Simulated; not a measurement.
# S6Ba2SbBi, a composed functional: a self-consistent calculation at fixed positions

Program: an electronic-structure code (development build), plane waves with its own PAW datasets. The cell is a known structure type with other elements put in, at an estimated volume. It was generated, and needn't be a real material.

## Input

Lengths are in Å, energies in eV and positions fractional. Keys for the starting density, mixing and convergence are left out.

```yaml
crystal:
  lattice:
    - [6.955054, 0.0, 0.0]
    - [3.458799, 6.034025, 0.0]
    - [3.458799, 2.004113, 5.691486]
  atoms:
    - { symbol: S, position: [0.2319, 0.2984, 0.7271] }
    - { symbol: S, position: [0.7271, 0.2319, 0.2984] }
    - { symbol: S, position: [0.2984, 0.7271, 0.2319] }
    - { symbol: S, position: [0.7681, 0.7016, 0.2729] }
    - { symbol: S, position: [0.2729, 0.7681, 0.7016] }
    - { symbol: S, position: [0.7016, 0.2729, 0.7681] }
    - { symbol: Ba, position: [0.2566, 0.2566, 0.2566] }
    - { symbol: Ba, position: [0.7434, 0.7434, 0.7434] }
    - { symbol: Sb, position: [0.5, 0.5, 0.5] }
    - { symbol: Bi, position: [0.0, 0.0, 0.0] }
kpoints:
  mp_grid: { grid: [2, 2, 2], shift: [0, 0, 0] }
magnetization:
  spin_polarized: false
scf:
  occupations: { method: fermi_dirac }
hamiltonian:
  pseudopotentials: { kind: paw }
  xc:
    exchange: pbe
    correlation: pbe
    exx: { coeff: 0.402, omega: 0.21 }
basis:
  ecutwfc: 420
```

## Result

The hybrid ran on the mesh above. Its free energy and density were then corrected to a 3×3×3 mesh, by adding the change that a PBE run showed between the two meshes.

- Free energy: -36234.3564 eV per cell, -3623.4356 eV per atom (its zero depends on the PAW datasets)
- Valence electrons: 86
- k-points at the start of the run: 4
- Spin: not polarised

Electrons near each atom are the smooth valence density's integral over a sphere (radii in Å: S 1.32, Ba 1.40, Sb 1.40, Bi 1.40). The spheres may overlap, only waves up to 11 Å⁻¹ are summed, and the values aren't ionic charges.

| Atom | Electrons |
|---|---|
| S 1 | 5.55 |
| S 2 | 5.55 |
| S 3 | 5.55 |
| S 4 | 5.55 |
| S 5 | 5.55 |
| S 6 | 5.55 |
| Ba 7 | 7.30 |
| Ba 8 | 7.30 |
| Sb 9 | 13.63 |
| Bi 10 | 12.71 |

Long-wave Fourier components of the smooth valence density, as its integral over the cell times exp(-iG·r), in electrons:

| h k l | d, Å | Re | Im |
|---|---|---|---|
| 0 0 1 | 5.691 | -4.21 | 0.00 |
| 0 1 0 | 5.691 | -4.21 | 0.00 |
| 1 0 0 | 5.691 | -4.21 | 0.00 |
| 0 1 1 | 4.925 | 19.2 | 0.00 |
| 1 0 1 | 4.925 | 19.2 | 0.00 |
| 1 1 0 | 4.925 | 19.2 | 0.00 |
| 0 1 -1 | 3.487 | 20.6 | 0.00 |
| 1 -1 0 | 3.487 | 20.6 | 0.00 |
| 1 0 -1 | 3.487 | 20.6 | 0.00 |
| 1 2 1 | 3.478 | 20.7 | 0.00 |
| 2 1 1 | 3.478 | 20.7 | 0.00 |
| 1 1 2 | 3.478 | 20.7 | 0.00 |
| 1 -1 1 | 2.973 | -0.84 | 0.00 |
| 1 1 -1 | 2.973 | -0.84 | 0.00 |

This state isn't known to be the ground state.
